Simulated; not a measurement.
# Ge2Cd6C2, r2SCAN: a self-consistent calculation at fixed positions

Program: an electronic-structure code (development build), plane waves with its own PAW datasets. The cell is a known structure type with other elements put in, then strained and with its atoms displaced. It was generated, and needn't be a real material.

## Input

Lengths are in Å, energies in eV and positions fractional. Keys for the starting density, mixing and convergence are left out.

```yaml
crystal:
  lattice:
    - [-0.028213, 6.301488, 0.159294]
    - [6.005781, -0.028213, 0.037716]
    - [2.960504, 3.017197, -4.80465]
  atoms:
    - { symbol: Ge, position: [0.791733, 0.269664, 0.490126] }
    - { symbol: Ge, position: [0.218026, 0.749261, 0.47838] }
    - { symbol: Cd, position: [0.643729, 0.18004, 0.037552] }
    - { symbol: Cd, position: [0.198886, 0.292405, 0.995114] }
    - { symbol: Cd, position: [0.309997, 0.857434, 0.938641] }
    - { symbol: Cd, position: [0.796228, 0.71083, 0.006012] }
    - { symbol: C, position: [0.012593, 0.981762, 0.958358] }
    - { symbol: C, position: [0.486707, 0.437891, 0.024785] }
    - { symbol: Cd, position: [0.234956, 0.238809, 0.5145] }
    - { symbol: Cd, position: [0.700045, 0.738046, 0.512625] }
kpoints:
  mp_grid: { grid: [4, 4, 4], shift: [0.0, 0.0, 0.0] }
magnetization:
  spin_polarized: false
scf:
  occupations: { method: methfessel_paxton, width: 0.0652 }
  lower_state_search: "off"
hamiltonian:
  pseudopotentials: { kind: paw }
  xc: r2scan
total_charge: 1
basis:
  ecutwfc: 500
```

## Result

- Free energy: -58720.3267 eV per cell, -5872.0327 eV per atom (its zero depends on the PAW datasets)
- Energy extrapolated to zero smearing: -58720.3269 eV per cell
- Valence electrons: 155
- k-points at the start of the run: 36
- Spin: not polarised

Electrons near each atom are the smooth valence density's integral over a sphere (radii in Å: Ge 1.40, Cd 1.40, C 1.06). The spheres may overlap, only waves up to 11 Å⁻¹ are summed, and the values aren't ionic charges.

| Atom | Electrons |
|---|---|
| Ge 1 | 12.62 |
| Ge 2 | 12.60 |
| Cd 3 | 19.11 |
| Cd 4 | 18.83 |
| Cd 5 | 18.90 |
| Cd 6 | 18.96 |
| C 7 | 3.80 |
| C 8 | 3.76 |
| Cd 9 | 18.78 |
| Cd 10 | 18.60 |

Long-wave Fourier components of the smooth valence density, as its integral over the cell times exp(-iG·r), in electrons:

| h k l | d, Å | Re | Im |
|---|---|---|---|
| 1 0 0 | 5.420 | -4.80 | -3.86 |
| 1 0 1 | 5.180 | 1.89 | -0.57 |
| 0 1 0 | 5.148 | 7.91 | -2.85 |
| 0 1 1 | 5.092 | 3.39 | 0.30 |
| 0 0 1 | 4.898 | 15.0 | 3.15 |
| 1 -1 0 | 4.366 | 11.8 | -5.69 |
| 1 1 1 | 4.325 | 6.93 | 10.2 |
| 1 1 0 | 3.313 | -18.1 | -8.03 |
| 1 -1 -1 | 3.301 | -4.99 | -13.5 |
| 1 -1 1 | 3.219 | -5.25 | -8.05 |
| 1 1 2 | 3.175 | -7.50 | 5.25 |
| 2 0 1 | 3.148 | 6.67 | 1.59 |
| 0 2 1 | 3.003 | 7.61 | 7.35 |
| 1 0 -1 | 2.959 | -13.6 | -1.35 |

This state isn't known to be the ground state.
